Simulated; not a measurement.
# Na4Zn16As12, r2SCAN: a self-consistent calculation at fixed positions

Program: an electronic-structure code (development build), plane waves with its own PAW datasets. The cell is disordered. It was generated, and needn't be a real material.

## Input

Lengths are in Å, energies in eV and positions fractional. Keys for the starting density, mixing and convergence are left out.

```yaml
crystal:
  lattice:
    - [7.934365, -1.109039, -0.287313]
    - [-0.349056, 8.940923, 0.630476]
    - [1.105345, 1.303833, 10.246724]
  atoms:
    - { symbol: Na, position: [0.461278, 0.60059, 0.415534] }
    - { symbol: Na, position: [0.680323, 0.256441, 0.11613] }
    - { symbol: Na, position: [0.262056, 0.526279, 0.85647] }
    - { symbol: Na, position: [0.568966, 0.01112, 0.782356] }
    - { symbol: Zn, position: [0.138905, 0.484187, 0.145151] }
    - { symbol: Zn, position: [0.433588, 0.072845, 0.512374] }
    - { symbol: Zn, position: [0.835576, 0.914401, 0.948484] }
    - { symbol: Zn, position: [0.13116, 0.175687, 0.439728] }
    - { symbol: Zn, position: [0.880747, 0.213907, 0.614585] }
    - { symbol: Zn, position: [0.520203, 0.327835, 0.819136] }
    - { symbol: Zn, position: [0.13256, 0.106872, 0.821825] }
    - { symbol: Zn, position: [0.78624, 0.111025, 0.381901] }
    - { symbol: Zn, position: [0.816864, 0.615331, 0.492619] }
    - { symbol: Zn, position: [0.759187, 0.562738, 0.203783] }
    - { symbol: Zn, position: [0.632514, 0.583935, 0.926844] }
    - { symbol: Zn, position: [0.38819, 0.346369, 0.258256] }
    - { symbol: Zn, position: [0.195521, 0.728714, 0.266913] }
    - { symbol: Zn, position: [0.462571, 0.961685, 0.286879] }
    - { symbol: Zn, position: [0.632334, 0.844176, 0.557728] }
    - { symbol: Zn, position: [0.233855, 0.851774, 0.711385] }
    - { symbol: As, position: [0.96905, 0.652888, 0.970935] }
    - { symbol: As, position: [0.948649, 0.409485, 0.378174] }
    - { symbol: As, position: [0.332075, 0.191907, 0.051668] }
    - { symbol: As, position: [0.964511, 0.61799, 0.71675] }
    - { symbol: As, position: [0.914545, 0.913486, 0.687829] }
    - { symbol: As, position: [0.852901, 0.321983, 0.837598] }
    - { symbol: As, position: [0.998583, 0.900208, 0.378915] }
    - { symbol: As, position: [0.076276, 0.947283, 0.113937] }
    - { symbol: As, position: [0.024538, 0.235669, 0.039993] }
    - { symbol: As, position: [0.291316, 0.809569, 0.984857] }
    - { symbol: As, position: [0.328044, 0.304827, 0.612827] }
    - { symbol: As, position: [0.745547, 0.860532, 0.214683] }
kpoints:
  mp_grid: { grid: [3, 2, 2], shift: [0.0, 0.5, 0.5] }
magnetization:
  spin_polarized: false
scf:
  occupations: { method: gaussian, width: 0.1153 }
  lower_state_search: "off"
hamiltonian:
  pseudopotentials: { kind: paw }
  xc: r2scan
basis:
  ecutwfc: 500
```

## Result

- Free energy: -117533.1779 eV per cell, -3672.9118 eV per atom (its zero depends on the PAW datasets)
- Energy extrapolated to zero smearing: -117533.1402 eV per cell
- Valence electrons: 408
- k-points at the start of the run: 6
- Spin: not polarised

Electrons near each atom are the smooth valence density's integral over a sphere (radii in Å: Na 1.40, Zn 1.40, As 1.40). The spheres may overlap, only waves up to 11 Å⁻¹ are summed, and the values aren't ionic charges.

| Atom | Electrons |
|---|---|
| Na 1 | 8.25 |
| Na 2 | 8.28 |
| Na 3 | 8.30 |
| Na 4 | 8.27 |
| Zn 5 | 11.11 |
| Zn 6 | 10.99 |
| Zn 7 | 11.10 |
| Zn 8 | 11.06 |
| Zn 9 | 11.05 |
| Zn 10 | 11.05 |
| Zn 11 | 10.95 |
| Zn 12 | 11.02 |
| Zn 13 | 11.01 |
| Zn 14 | 11.01 |
| Zn 15 | 10.94 |
| Zn 16 | 10.97 |
| Zn 17 | 11.08 |
| Zn 18 | 10.98 |
| Zn 19 | 10.98 |
| Zn 20 | 11.02 |
| As 21 | 13.94 |
| As 22 | 13.93 |
| As 23 | 13.96 |
| As 24 | 13.92 |
| As 25 | 13.93 |
| As 26 | 13.93 |
| As 27 | 13.89 |
| As 28 | 14.01 |
| As 29 | 13.99 |
| As 30 | 13.81 |
| As 31 | 13.86 |
| As 32 | 13.91 |

Long-wave Fourier components of the smooth valence density, as its integral over the cell times exp(-iG·r), in electrons:

| h k l | d, Å | Re | Im |
|---|---|---|---|
| 0 0 1 | 10.157 | 16.0 | -6.99 |
| 0 1 0 | 8.641 | 24.8 | -3.40 |
| 1 0 0 | 7.856 | 56.7 | 3.10 |
| 0 1 1 | 7.361 | -7.58 | 4.57 |
| 1 0 1 | 6.503 | 8.41 | -14.7 |
| 1 -1 0 | 6.466 | 18.0 | -23.4 |
| 0 1 -1 | 6.006 | -24.0 | 4.31 |
| 1 0 -1 | 5.961 | 15.8 | -19.9 |
| 1 -1 -1 | 5.659 | -13.5 | -14.1 |
| 1 1 0 | 5.324 | -18.3 | 7.89 |
| 1 -1 1 | 5.271 | 7.59 | -18.6 |
| 1 1 1 | 5.124 | 19.9 | 9.09 |
| 0 0 2 | 5.079 | -2.23 | 12.2 |
| 0 1 2 | 4.828 | 1.02 | -26.8 |

This state isn't known to be the ground state.
